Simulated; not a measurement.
# LuBi2O4Br, LDA with spin-orbit coupling: a self-consistent calculation at fixed positions

Program: an electronic-structure code (development build), plane waves with its own PAW datasets. The cell is strained, with displaced atoms. It was generated, and needn't be a real material.

## Input

Lengths are in Å, energies in eV and positions fractional. Keys for the starting density, mixing and convergence are left out.

```yaml
crystal:
  lattice:
    - [3.729827, 0.016764, -0.144223]
    - [0.016764, 3.761209, 0.067028]
    - [-0.342458, 0.159158, 9.298445]
  atoms:
    - { symbol: Lu, position: [0.976741, 0.03167, 0.994938] }
    - { symbol: Bi, position: [0.491316, 0.503794, 0.73566] }
    - { symbol: Bi, position: [0.494673, 0.500967, 0.264572] }
    - { symbol: O, position: [0.487688, 0.008648, 0.860515] }
    - { symbol: O, position: [0.020859, 0.519454, 0.848468] }
    - { symbol: O, position: [0.500741, 0.016532, 0.157037] }
    - { symbol: O, position: [0.992176, 0.48942, 0.139097] }
    - { symbol: Br, position: [0.998218, 0.975684, 0.508661] }
kpoints:
  mp_grid: { grid: [5, 5, 2], shift: [0.5, 0.0, 0.0] }
magnetization:
  noncollinear: true
  spin_orbit: true
scf:
  occupations: { method: fermi_dirac }
hamiltonian:
  pseudopotentials: { kind: paw_fr }
  xc: lda
basis:
  ecutwfc: 420
```

## Result

- Free energy: -43680.9628 eV per cell, -5460.1204 eV per atom (its zero depends on the PAW datasets)
- Energy extrapolated to zero smearing: -43680.9628 eV per cell
- Valence electrons: 86
- k-points at the start of the run: 26
- Spin: spinor wavefunctions, with every site's spin moment under 0.01 μB

Electrons near each atom are the smooth valence density's integral over a sphere (radii in Å: Lu 1.40, Bi 1.40, O 0.95, Br 1.40). The spheres may overlap, only waves up to 11 Å⁻¹ are summed, and the values aren't ionic charges.

| Atom | Electrons |
|---|---|
| Lu 1 | 23.13 |
| Bi 2 | 12.94 |
| Bi 3 | 12.96 |
| O 4 | 5.73 |
| O 5 | 5.74 |
| O 6 | 5.72 |
| O 7 | 5.71 |
| Br 8 | 6.06 |

Long-wave Fourier components of the smooth valence density, as its integral over the cell times exp(-iG·r), in electrons:

| h k l | d, Å | Re | Im |
|---|---|---|---|
| 0 0 1 | 9.274 | 28.9 | 0.99 |
| 0 0 2 | 4.637 | -1.73 | 0.94 |
| 0 1 0 | 3.759 | 3.76 | -3.42 |
| 1 0 0 | 3.722 | 3.95 | 1.24 |
| 1 0 -1 | 3.548 | 15.6 | 0.94 |
| 0 1 1 | 3.528 | 15.3 | -4.37 |
| 0 1 -1 | 3.442 | 17.3 | -4.79 |
| 1 0 1 | 3.367 | 17.6 | 3.57 |
| 0 0 3 | 3.091 | 1.97 | 2.59 |
| 1 0 -2 | 3.016 | 34.9 | 3.16 |
| 0 1 2 | 2.972 | 33.8 | -1.86 |
| 0 1 -2 | 2.871 | 34.1 | -4.26 |
| 1 0 2 | 2.801 | 34.3 | 3.49 |
| 1 1 0 | 2.659 | 15.5 | 0.81 |

This state isn't known to be the ground state.
